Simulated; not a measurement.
# Ni2TaGaHf2Ge4, PBE: a self-consistent calculation at fixed positions

Program: an electronic-structure code (development build), plane waves with its own PAW datasets. The cell is a stack of two films. It was generated, and needn't be a real material.

## Input

Lengths are in Å, energies in eV and positions fractional. Keys for the starting density, mixing and convergence are left out.

```yaml
crystal:
  lattice:
    - [4.050624, -0.006247, 0.024375]
    - [1.066457, -3.737281, 0.009252]
    - [0.070885, -0.009016, 11.666458]
  atoms:
    - { symbol: Ni, position: [0.856331, 0.78746, 0.203903] }
    - { symbol: Ni, position: [0.168867, 0.096807, 0.034792] }
    - { symbol: Ta, position: [0.255809, 0.098076, 0.244308] }
    - { symbol: Ga, position: [0.469107, 0.494243, 0.130993] }
    - { symbol: Hf, position: [0.218684, 0.693584, 0.796149] }
    - { symbol: Hf, position: [0.757954, 0.149866, 0.467975] }
    - { symbol: Ge, position: [0.684567, 0.586271, 0.628849] }
    - { symbol: Ge, position: [0.257003, 0.121202, 0.614575] }
    - { symbol: Ge, position: [0.218461, 0.577405, 0.394418] }
    - { symbol: Ge, position: [0.702364, 0.142065, 0.887901] }
kpoints:
  mp_grid: { grid: [5, 5, 2], shift: [0.5, 0.0, 0.5] }
magnetization:
  spin_polarized: false
scf:
  occupations: { method: fermi_dirac }
  lower_state_search: "off"
hamiltonian:
  pseudopotentials: { kind: paw }
  xc: pbe
basis:
  ecutwfc: 420
```

## Result

- Free energy: -74015.1767 eV per cell, -7401.5177 eV per atom (its zero depends on the PAW datasets)
- Energy extrapolated to zero smearing: -74015.0747 eV per cell
- Valence electrons: 170
- k-points at the start of the run: 25
- Spin: not polarised

Electrons near each atom are the smooth valence density's integral over a sphere (radii in Å: Ni 1.38, Ta 1.40, Ga 1.40, Hf 1.40, Ge 1.40). The spheres may overlap, only waves up to 11 Å⁻¹ are summed, and the values aren't ionic charges.

| Atom | Electrons |
|---|---|
| Ni 1 | 17.98 |
| Ni 2 | 17.56 |
| Ta 3 | 11.58 |
| Ga 4 | 12.46 |
| Hf 5 | 24.02 |
| Hf 6 | 24.29 |
| Ge 7 | 13.34 |
| Ge 8 | 13.36 |
| Ge 9 | 13.35 |
| Ge 10 | 12.96 |

Long-wave Fourier components of the smooth valence density, as its integral over the cell times exp(-iG·r), in electrons:

| h k l | d, Å | Re | Im |
|---|---|---|---|
| 0 0 1 | 11.666 | -6.14 | -4.00 |
| 0 0 2 | 5.833 | -2.33 | -7.27 |
| 1 0 0 | 3.893 | 5.25 | -12.5 |
| 0 0 3 | 3.889 | -27.2 | -6.07 |
| 0 1 0 | 3.736 | 12.8 | -1.84 |
| 1 0 1 | 3.705 | 10.2 | -24.4 |
| 1 0 -1 | 3.681 | -5.52 | -11.9 |
| 0 1 1 | 3.559 | 2.13 | 2.36 |
| 0 1 -1 | 3.556 | 10.3 | 12.6 |
| 1 0 2 | 3.255 | -1.58 | 23.4 |
| 1 0 -2 | 3.222 | -2.45 | 8.49 |
| 1 1 0 | 3.167 | 25.2 | 14.0 |
| 0 1 2 | 3.148 | 19.1 | -41.2 |
| 0 1 -2 | 3.144 | 16.5 | -45.0 |

This state isn't known to be the ground state.
